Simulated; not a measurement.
# O2InNa, r2SCAN: a self-consistent calculation at fixed positions

Program: an electronic-structure code (development build), plane waves with its own PAW datasets. The cell is a known structure type with other elements put in, then strained and with its atoms displaced. It was generated, and needn't be a real material.

## Input

Lengths are in Å, energies in eV and positions fractional. Keys for the starting density, mixing and convergence are left out.

```yaml
crystal:
  lattice:
    - [0.015353, 3.097215, -3.1e-05]
    - [2.872566, -1.534302, -0.006689]
    - [-0.743621, 1.544867, -5.666369]
  atoms:
    - { symbol: O, position: [0.310225, 0.751427, 0.188358] }
    - { symbol: O, position: [0.730447, 0.293357, 0.812141] }
    - { symbol: In, position: [0.966985, 0.971535, 0.986497] }
    - { symbol: Na, position: [0.469493, 0.572024, 0.522795] }
kpoints:
  mp_grid: { grid: [7, 6, 3], shift: [0.0, 0.5, 0.0] }
magnetization:
  spin_polarized: false
scf:
  occupations: { method: fermi_dirac }
  lower_state_search: "off"
hamiltonian:
  pseudopotentials: { kind: paw }
  xc: r2scan
basis:
  ecutwfc: 500
```

## Result

- Free energy: -8239.1547 eV per cell, -2059.7887 eV per atom (its zero depends on the PAW datasets)
- Energy extrapolated to zero smearing: -8239.1547 eV per cell
- Valence electrons: 34
- k-points at the start of the run: 63
- Spin: not polarised

Electrons near each atom are the smooth valence density's integral over a sphere (radii in Å: O 0.95, In 1.40, Na 1.40). The spheres may overlap, only waves up to 11 Å⁻¹ are summed, and the values aren't ionic charges.

| Atom | Electrons |
|---|---|
| O 1 | 5.74 |
| O 2 | 5.79 |
| In 3 | 11.95 |
| Na 4 | 8.34 |

Long-wave Fourier components of the smooth valence density, as the integral over the cell of the density times exp(-iG·r), in electrons:

| h k l | d, Å | Re | Im |
|---|---|---|---|
| 0 0 1 | 5.668 | 7.09 | 1.99 |
| 0 1 0 | 2.856 | 0.08 | 4.29 |
| 0 0 2 | 2.834 | 6.99 | -0.60 |
| 1 0 0 | 2.696 | -1.63 | 0.45 |
| 0 1 -1 | 2.694 | 4.76 | -0.16 |
| 1 -1 1 | 2.674 | 1.15 | -2.30 |
| 1 0 1 | 2.621 | 4.53 | 3.29 |
| 1 -1 0 | 2.601 | 4.00 | 3.86 |
| 0 1 1 | 2.428 | 17.6 | -2.73 |
| 1 0 -1 | 2.283 | 17.0 | 1.87 |
| 1 -1 2 | 2.270 | 17.7 | 3.25 |
| 0 1 -2 | 2.156 | -4.15 | 1.54 |
| 1 0 2 | 2.153 | -3.93 | 2.95 |
| 1 -1 -1 | 2.142 | -3.24 | -4.35 |

This state isn't known to be the ground state.
